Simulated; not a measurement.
# Hg16Pd16, r2SCAN: a self-consistent calculation at fixed positions

Program: an electronic-structure code (development build), plane waves with its own PAW datasets. The cell is a crystal's, with a point defect. It was generated, and needn't be a real material.

## Input

Lengths are in Å, energies in eV and positions fractional. Keys for the starting density, mixing and convergence are left out.

```yaml
crystal:
  lattice:
    - [8.960517, 0.144011, -3.620422]
    - [3.107832, 6.146566, 3.681693]
    - [-0.020786, -3.028758, 7.307586]
  atoms:
    - { symbol: Hg, position: [0.979479, 0.990803, 0.025576] }
    - { symbol: Hg, position: [0.516221, 0.513848, 0.949891] }
    - { symbol: Hg, position: [0.409586, 0.66223, 0.394988] }
    - { symbol: Hg, position: [0.309849, 0.075246, 0.116124] }
    - { symbol: Hg, position: [0.793268, 0.739765, 0.519595] }
    - { symbol: Hg, position: [0.600756, 0.114344, 0.21695] }
    - { symbol: Hg, position: [0.949288, 0.255188, 0.335029] }
    - { symbol: Hg, position: [0.890262, 0.403293, 0.761021] }
    - { symbol: Hg, position: [0.792681, 0.609585, 0.10388] }
    - { symbol: Pd, position: [0.28173, 0.296786, 0.448357] }
    - { symbol: Hg, position: [0.219013, 0.391896, 0.867955] }
    - { symbol: Hg, position: [0.115896, 0.591587, 0.238353] }
    - { symbol: Hg, position: [0.047167, 0.797764, 0.598155] }
    - { symbol: Hg, position: [0.368393, 0.844469, 0.754576] }
    - { symbol: Hg, position: [0.683395, 0.899384, 0.915679] }
    - { symbol: Hg, position: [0.543895, 0.335619, 0.568514] }
    - { symbol: Pd, position: [0.382367, 0.390951, 0.235851] }
    - { symbol: Pd, position: [0.256692, 0.730749, 0.014172] }
    - { symbol: Pd, position: [0.58444, 0.784648, 0.170854] }
    - { symbol: Pd, position: [0.531916, 0.016562, 0.522673] }
    - { symbol: Pd, position: [0.872405, 0.878106, 0.238368] }
    - { symbol: Pd, position: [0.813025, 0.073589, 0.617098] }
    - { symbol: Pd, position: [0.762297, 0.267785, 0.001759] }
    - { symbol: Pd, position: [0.692532, 0.439053, 0.375374] }
    - { symbol: Pd, position: [0.143922, 0.126084, 0.757308] }
    - { symbol: Pd, position: [0.06042, 0.339833, 0.105333] }
    - { symbol: Hg, position: [0.980986, 0.510955, 0.48869] }
    - { symbol: Pd, position: [0.969594, 0.670033, 0.903566] }
    - { symbol: Pd, position: [0.331635, 0.526177, 0.637685] }
    - { symbol: Pd, position: [0.180411, 0.966113, 0.361505] }
    - { symbol: Pd, position: [0.628033, 0.582968, 0.77759] }
    - { symbol: Pd, position: [0.421431, 0.231603, 0.828939] }
kpoints:
  mp_grid: { grid: [2, 3, 3], shift: [0.0, 0.0, 0.5] }
magnetization:
  spin_polarized: false
scf:
  occupations: { method: fermi_dirac }
  lower_state_search: "off"
hamiltonian:
  pseudopotentials: { kind: paw }
  xc: r2scan
basis:
  ecutwfc: 500
```

## Result

- Free energy: -333003.5209 eV per cell, -10406.3600 eV per atom (its zero depends on the PAW datasets)
- Energy extrapolated to zero smearing: -333003.3507 eV per cell
- Valence electrons: 608
- k-points at the start of the run: 10
- Spin: not polarised

Electrons near each atom are the smooth valence density's integral over a sphere (radii in Å: Hg 1.40, Pd 1.40). The spheres may overlap, only waves up to 11 Å⁻¹ are summed, and the values aren't ionic charges.

| Atom | Electrons |
|---|---|
| Hg 1 | 18.83 |
| Hg 2 | 19.41 |
| Hg 3 | 18.88 |
| Hg 4 | 18.76 |
| Hg 5 | 19.05 |
| Hg 6 | 18.73 |
| Hg 7 | 18.91 |
| Hg 8 | 18.88 |
| Hg 9 | 19.21 |
| Pd 10 | 17.77 |
| Hg 11 | 19.13 |
| Hg 12 | 19.08 |
| Hg 13 | 18.86 |
| Hg 14 | 18.72 |
| Hg 15 | 18.96 |
| Hg 16 | 19.15 |
| Pd 17 | 17.72 |
| Pd 18 | 17.29 |
| Pd 19 | 17.51 |
| Pd 20 | 17.29 |
| Pd 21 | 17.67 |
| Pd 22 | 17.20 |
| Pd 23 | 17.48 |
| Pd 24 | 17.38 |
| Pd 25 | 17.32 |
| Pd 26 | 17.70 |
| Hg 27 | 19.13 |
| Pd 28 | 17.57 |
| Pd 29 | 17.91 |
| Pd 30 | 17.28 |
| Pd 31 | 18.07 |
| Pd 32 | 17.76 |

Long-wave Fourier components of the smooth valence density, as its integral over the cell times exp(-iG·r), in electrons:

| h k l | d, Å | Re | Im |
|---|---|---|---|
| 1 0 0 | 8.700 | 0.99 | 1.30 |
| 0 1 0 | 7.451 | -45.1 | -0.97 |
| 0 0 1 | 7.209 | 11.2 | -11.3 |
| 1 0 -1 | 7.085 | 0.06 | 16.9 |
| 1 1 0 | 6.614 | -16.5 | 17.3 |
| 0 1 1 | 5.882 | 7.69 | -4.89 |
| 1 1 -1 | 5.135 | -12.5 | -29.3 |
| 1 -1 -1 | 5.134 | 2.48 | 5.35 |
| 1 -1 0 | 5.026 | 24.8 | -6.12 |
| 1 0 1 | 4.715 | 11.3 | -10.2 |
| 0 1 -1 | 4.683 | 6.85 | 17.3 |
| 1 1 1 | 4.648 | -3.05 | -8.17 |
| 2 0 -1 | 4.612 | -5.03 | -17.5 |
| 2 0 0 | 4.350 | 5.41 | 21.5 |

This state isn't known to be the ground state.
